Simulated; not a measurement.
# Si4La2, PBE: a self-consistent calculation at fixed positions

Program: an electronic-structure code (development build), plane waves with its own PAW datasets. The cell is disordered. It was generated, and needn't be a real material.

## Input

Lengths are in Å, energies in eV and positions fractional. Keys for the starting density, mixing and convergence are left out.

```yaml
crystal:
  lattice:
    - [5.483416, 0.446401, -0.402936]
    - [1.082759, 5.837832, 1.313328]
    - [0.132888, 0.144451, 4.583582]
  atoms:
    - { symbol: Si, position: [0.343354, 0.916902, 0.566281] }
    - { symbol: Si, position: [0.46439, 0.654888, 0.105798] }
    - { symbol: Si, position: [0.620483, 0.139403, 0.291018] }
    - { symbol: Si, position: [0.023693, 0.21704, 0.201661] }
    - { symbol: La, position: [0.314098, 0.386714, 0.688496] }
    - { symbol: La, position: [0.90455, 0.850895, 0.917861] }
kpoints:
  mp_grid: { grid: [4, 3, 4], shift: [0.5, 0.0, 0.5] }
magnetization:
  spin_polarized: false
scf:
  occupations: { method: fermi_dirac }
  lower_state_search: "off"
hamiltonian:
  pseudopotentials: { kind: paw }
  xc: pbe
basis:
  ecutwfc: 420
```

## Result

- Free energy: -15044.4541 eV per cell, -2507.4090 eV per atom (its zero depends on the PAW datasets)
- Energy extrapolated to zero smearing: -15044.3949 eV per cell
- Valence electrons: 38
- k-points at the start of the run: 24
- Spin: not polarised

Electrons near each atom are the smooth valence density's integral over a sphere (radii in Å: Si 1.40, La 1.40). The spheres may overlap, only waves up to 11 Å⁻¹ are summed, and the values aren't ionic charges.

| Atom | Electrons |
|---|---|
| Si 1 | 3.36 |
| Si 2 | 3.18 |
| Si 3 | 3.41 |
| Si 4 | 3.27 |
| La 5 | 8.33 |
| La 6 | 8.30 |

Long-wave Fourier components of the smooth valence density, as its integral over the cell times exp(-iG·r), in electrons:

| h k l | d, Å | Re | Im |
|---|---|---|---|
| 0 1 0 | 5.687 | 1.99 | -0.05 |
| 1 0 0 | 5.325 | -0.17 | -4.13 |
| 1 1 0 | 4.510 | 0.04 | 9.25 |
| 0 0 1 | 4.415 | 3.18 | 4.50 |
| 0 1 1 | 4.056 | 0.68 | 3.33 |
| 1 0 -1 | 3.595 | 0.68 | 4.53 |
| 1 -1 0 | 3.467 | 7.45 | 2.66 |
| 1 1 1 | 3.367 | -4.99 | 0.14 |
| 1 0 1 | 3.231 | 7.76 | 4.58 |
| 0 1 -1 | 3.106 | 2.60 | 5.98 |
| 1 -1 -1 | 3.103 | 2.95 | -5.72 |
| 1 1 -1 | 2.979 | 6.52 | 3.49 |
| 0 2 0 | 2.844 | -1.40 | 5.67 |
| 1 2 0 | 2.830 | 0.68 | 0.87 |

This state isn't known to be the ground state.
